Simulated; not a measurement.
# NpNa4O5, PBE: a self-consistent calculation at fixed positions

Program: an electronic-structure code (development build), plane waves with its own PAW datasets. The cell matches entry 4343240 of the Crystallography Open Database, at 1.013 times its volume per atom.

## Input

Lengths are in Å, energies in eV and positions fractional. Keys for the starting density, mixing and convergence are left out.

```yaml
crystal:
  lattice:
    - [0.0, 0.0, 4.636469]
    - [3.784459, -3.784459, 2.318235]
    - [3.784459, 3.784459, -2.318235]
  atoms:
    - { symbol: Np, position: [0.0, 0.0, 0.0] }
    - { symbol: Na, position: [0.40318, 0.79487, 0.60123] }
    - { symbol: Na, position: [0.19805, 0.39877, 0.79487] }
    - { symbol: Na, position: [0.59682, 0.20513, 0.39877] }
    - { symbol: Na, position: [0.80195, 0.60123, 0.20513] }
    - { symbol: O, position: [0.5, 0.0, 0.0] }
    - { symbol: O, position: [0.08289, 0.17642, 0.3422] }
    - { symbol: O, position: [0.25931, 0.6578, 0.17642] }
    - { symbol: O, position: [0.91711, 0.82358, 0.6578] }
    - { symbol: O, position: [0.74069, 0.3422, 0.82358] }
kpoints:
  mp_grid: { grid: [5, 4, 4], shift: [0.0, 0.0, 0.0] }
magnetization:
  spin_polarized: false
scf:
  occupations: { method: fermi_dirac }
  lower_state_search: "off"
hamiltonian:
  pseudopotentials: { kind: paw }
  xc: pbe
basis:
  ecutwfc: 420
```

## Result

- Free energy: -23356.9328 eV per cell, -2335.6933 eV per atom (its zero depends on the PAW datasets)
- Energy extrapolated to zero smearing: -23356.8525 eV per cell
- Valence electrons: 81
- k-points at the start of the run: 42
- Spin: not polarised

Electrons near each atom are the smooth valence density's integral over a sphere (radii in Å: Np 1.40, Na 1.40, O 0.95). The spheres may overlap, only waves up to 11 Å⁻¹ are summed, and the values aren't ionic charges.

| Atom | Electrons |
|---|---|
| Np 1 | 12.62 |
| Na 2 | 8.45 |
| Na 3 | 8.45 |
| Na 4 | 8.45 |
| Na 5 | 8.45 |
| O 6 | 5.64 |
| O 7 | 5.66 |
| O 8 | 5.66 |
| O 9 | 5.66 |
| O 10 | 5.66 |

Long-wave Fourier components of the smooth valence density, as the integral over the cell of the density times exp(-iG·r), in electrons:

| h k l | d, Å | Re | Im |
|---|---|---|---|
| 0 0 1 | 5.352 | 7.22 | 0.00 |
| 0 1 0 | 5.352 | 7.22 | 0.00 |
| 1 0 0 | 3.954 | 4.71 | 0.00 |
| 1 0 -1 | 3.954 | 4.71 | 0.00 |
| 1 1 0 | 3.954 | 4.71 | 0.00 |
| 1 1 -1 | 3.954 | 4.71 | 0.00 |
| 0 1 -1 | 3.784 | 2.02 | 0.00 |
| 0 1 1 | 3.784 | 2.02 | 0.00 |
| 1 0 1 | 2.734 | 11.6 | 0.00 |
| 1 1 -2 | 2.734 | 11.6 | 0.00 |
| 1 0 -2 | 2.734 | -4.59 | 0.00 |
| 1 1 1 | 2.734 | -4.59 | 0.00 |
| 1 2 0 | 2.734 | 11.6 | 0.00 |
| 1 2 -1 | 2.734 | -4.59 | 0.00 |

This state isn't known to be the ground state.
